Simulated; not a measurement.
# Mn3Ru3As3CdCl2, a composed functional: a self-consistent calculation at fixed positions

Program: an electronic-structure code (development build), plane waves with its own PAW datasets. The cell is a stack of two films. It was generated, and needn't be a real material.

## Input

Lengths are in Å, energies in eV and positions fractional. Keys for the starting density, mixing and convergence are left out.

```yaml
crystal:
  lattice:
    - [3.695073, 0.005307, 0.008156]
    - [0.009059, 6.280385, -0.004689]
    - [0.020344, -0.006852, 9.283093]
  atoms:
    - { symbol: Mn, position: [0.163099, 0.401952, 0.436776] }
    - { symbol: Mn, position: [0.142109, 0.897984, 0.327798] }
    - { symbol: Mn, position: [0.156347, 0.51689, 0.081163] }
    - { symbol: Ru, position: [0.672567, 0.232868, 0.239199] }
    - { symbol: Ru, position: [0.656237, 0.73089, 0.51721] }
    - { symbol: Ru, position: [0.66224, 0.850257, 0.069257] }
    - { symbol: As, position: [0.187827, 0.104284, 0.073165] }
    - { symbol: As, position: [0.664624, 0.60601, 0.283495] }
    - { symbol: As, position: [0.686029, 0.103929, 0.479875] }
    - { symbol: Cd, position: [0.222571, 0.258418, 0.887742] }
    - { symbol: Cl, position: [0.222379, 0.912493, 0.722413] }
    - { symbol: Cl, position: [0.706712, 0.392149, 0.718071] }
kpoints:
  mp_grid: { grid: [5, 3, 2], shift: [0.5, 0.0, 0.5] }
magnetization:
  spin_polarized: false
scf:
  occupations: { method: gaussian, width: 0.1642 }
  lower_state_search: "off"
hamiltonian:
  pseudopotentials: { kind: paw }
  xc: { exchange: { rpbe: 0.67, pbe: 0.33 }, correlation: vwn5 }
basis:
  ecutwfc: 420
```

## Result

- Free energy: -54784.9277 eV per cell, -4565.4106 eV per atom (its zero depends on the PAW datasets)
- Energy extrapolated to zero smearing: -54784.7704 eV per cell
- Valence electrons: 172
- k-points at the start of the run: 15
- Spin: not polarised

Electrons near each atom are the smooth valence density's integral over a sphere (radii in Å: Mn 1.40, Ru 1.40, As 1.40, Cd 1.40, Cl 1.28). The spheres may overlap, only waves up to 11 Å⁻¹ are summed, and the values aren't ionic charges.

| Atom | Electrons |
|---|---|
| Mn 1 | 14.29 |
| Mn 2 | 14.43 |
| Mn 3 | 14.39 |
| Ru 4 | 15.39 |
| Ru 5 | 15.16 |
| Ru 6 | 15.15 |
| As 7 | 15.29 |
| As 8 | 14.63 |
| As 9 | 14.35 |
| Cd 10 | 19.39 |
| Cl 11 | 6.24 |
| Cl 12 | 6.29 |

Long-wave Fourier components of the smooth valence density, as its integral over the cell times exp(-iG·r), in electrons:

| h k l | d, Å | Re | Im |
|---|---|---|---|
| 0 0 1 | 9.283 | -0.01 | -42.0 |
| 0 1 0 | 6.280 | 4.75 | -13.5 |
| 0 1 -1 | 5.205 | -6.62 | -13.8 |
| 0 1 1 | 5.198 | 12.2 | -13.3 |
| 0 0 2 | 4.641 | 17.5 | 5.42 |
| 0 1 -2 | 3.735 | -10.3 | 4.50 |
| 0 1 2 | 3.730 | 21.6 | -2.68 |
| 1 0 0 | 3.695 | -1.47 | -4.89 |
| 1 0 1 | 3.438 | 20.2 | -26.5 |
| 1 0 -1 | 3.428 | -3.50 | -27.8 |
| 1 1 0 | 3.189 | -23.5 | -6.07 |
| 1 -1 0 | 3.181 | 18.1 | 10.7 |
| 0 2 0 | 3.140 | -9.06 | 1.64 |
| 0 0 3 | 3.094 | -6.53 | -16.6 |

This state isn't known to be the ground state.
